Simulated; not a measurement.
# Mn2, PBE: a self-consistent calculation at fixed positions

Program: an electronic-structure code (development build), plane waves with its own PAW datasets. The cell is a known structure type with other elements put in, then strained and with its atoms displaced. It was generated, and needn't be a real material.

## Input

Lengths are in Å, energies in eV and positions fractional. Keys for the starting density, mixing and convergence are left out.

```yaml
crystal:
  lattice:
    - [2.613462, -0.027423, -0.015864]
    - [-1.33048, 2.275217, 0.001533]
    - [-0.029448, -0.013717, 4.795619]
  atoms:
    - { symbol: Mn, position: [0.294776, 0.634742, 0.283147] }
    - { symbol: Mn, position: [0.721761, 0.297329, 0.771594] }
kpoints:
  mp_grid: { grid: [8, 8, 4], shift: [0.0, 0.5, 0.0] }
magnetization:
  spin_polarized: false
scf:
  occupations: { method: fermi_dirac }
  lower_state_search: "off"
hamiltonian:
  pseudopotentials: { kind: paw }
  xc: pbe
basis:
  ecutwfc: 420
```

## Result

- Free energy: -7796.2997 eV per cell, -3898.1498 eV per atom (its zero depends on the PAW datasets)
- Energy extrapolated to zero smearing: -7796.2203 eV per cell
- Valence electrons: 30
- k-points at the start of the run: 128
- Spin: not polarised

Electrons near each atom are the smooth valence density's integral over a sphere (radii in Å: Mn 1.40). The spheres may overlap, only waves up to 11 Å⁻¹ are summed, and the values aren't ionic charges.

| Atom | Electrons |
|---|---|
| Mn 1 | 14.47 |
| Mn 2 | 14.47 |

Long-wave Fourier components of the smooth valence density, as its integral over the cell times exp(-iG·r), in electrons:

| h k l | d, Å | Re | Im |
|---|---|---|---|
| 0 0 1 | 4.795 | -0.92 | 0.16 |
| 0 0 2 | 2.398 | -16.5 | 5.93 |
| 1 -1 0 | 2.283 | -12.0 | 3.26 |
| 0 1 0 | 2.261 | -7.96 | -1.72 |
| 1 0 0 | 2.242 | -3.73 | 0.19 |
| 1 -1 -1 | 2.068 | -9.87 | 0.92 |
| 1 -1 1 | 2.055 | 9.69 | -4.53 |
| 0 1 -1 | 2.050 | -12.0 | -4.87 |
| 1 0 -1 | 2.042 | 14.7 | 1.78 |
| 0 1 1 | 2.041 | 13.4 | 0.56 |
| 1 0 1 | 2.021 | -14.1 | 3.20 |
| 1 -1 -2 | 1.660 | 9.39 | 0.74 |
| 0 1 -2 | 1.650 | 5.57 | 3.47 |
| 1 0 -2 | 1.649 | 1.80 | 0.54 |

This state isn't known to be the ground state.
